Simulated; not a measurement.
# SYO4Bi2, revPBE: a self-consistent calculation at fixed positions

Program: an electronic-structure code (development build), plane waves with its own PAW datasets. The cell is a known structure type with other elements put in, at an estimated volume. It was generated, and needn't be a real material.

## Input

Lengths are in Å, energies in eV and positions fractional. Keys for the starting density, mixing and convergence are left out.

```yaml
crystal:
  lattice:
    - [3.747894, 0.0, 0.0]
    - [0.0, 3.747894, 0.0]
    - [0.0, 0.0, 8.860069]
  atoms:
    - { symbol: S, position: [0.0, 0.0, 0.5] }
    - { symbol: "Y", position: [0.0, 0.0, 0.0] }
    - { symbol: O, position: [0.5, 0.0, 0.85] }
    - { symbol: O, position: [0.0, 0.5, 0.85] }
    - { symbol: O, position: [0.5, 0.0, 0.15] }
    - { symbol: O, position: [0.0, 0.5, 0.15] }
    - { symbol: Bi, position: [0.5, 0.5, 0.728] }
    - { symbol: Bi, position: [0.5, 0.5, 0.272] }
kpoints:
  mp_grid: { grid: [5, 5, 2], shift: [0.0, 0.0, 0.0] }
magnetization:
  spin_polarized: false
scf:
  occupations: { method: methfessel_paxton, width: 0.2114 }
  lower_state_search: "off"
hamiltonian:
  pseudopotentials: { kind: paw }
  xc: revpbe
basis:
  ecutwfc: 420
```

## Result

- Free energy: -31850.9602 eV per cell, -3981.3700 eV per atom (its zero depends on the PAW datasets)
- Energy extrapolated to zero smearing: -31850.9564 eV per cell
- Valence electrons: 71
- k-points at the start of the run: 12
- Spin: not polarised

Electrons near each atom are the smooth valence density's integral over a sphere (radii in Å: S 1.32, Y 1.40, O 0.95, Bi 1.40). The spheres may overlap, only waves up to 11 Å⁻¹ are summed, and the values aren't ionic charges.

| Atom | Electrons |
|---|---|
| S 1 | 5.08 |
| Y 2 | 9.16 |
| O 3 | 5.79 |
| O 4 | 5.79 |
| O 5 | 5.79 |
| O 6 | 5.79 |
| Bi 7 | 12.87 |
| Bi 8 | 12.87 |

Long-wave Fourier components of the smooth valence density, as its integral over the cell times exp(-iG·r), in electrons:

| h k l | d, Å | Re | Im |
|---|---|---|---|
| 0 0 1 | 8.860 | 14.3 | 0.00 |
| 0 0 2 | 4.430 | -15.5 | 0.00 |
| 0 1 0 | 3.748 | -8.80 | 0.00 |
| 1 0 0 | 3.748 | -8.80 | 0.00 |
| 0 1 1 | 3.452 | 5.49 | 0.00 |
| 0 1 -1 | 3.452 | 5.49 | 0.00 |
| 1 0 1 | 3.452 | 5.49 | 0.00 |
| 1 0 -1 | 3.452 | 5.49 | 0.00 |
| 0 0 3 | 2.953 | -8.05 | 0.00 |
| 0 1 2 | 2.861 | 21.8 | 0.00 |
| 0 1 -2 | 2.861 | 21.8 | 0.00 |
| 1 0 2 | 2.861 | 21.8 | 0.00 |
| 1 0 -2 | 2.861 | 21.8 | 0.00 |
| 1 1 0 | 2.650 | 3.59 | 0.00 |

This state isn't known to be the ground state.
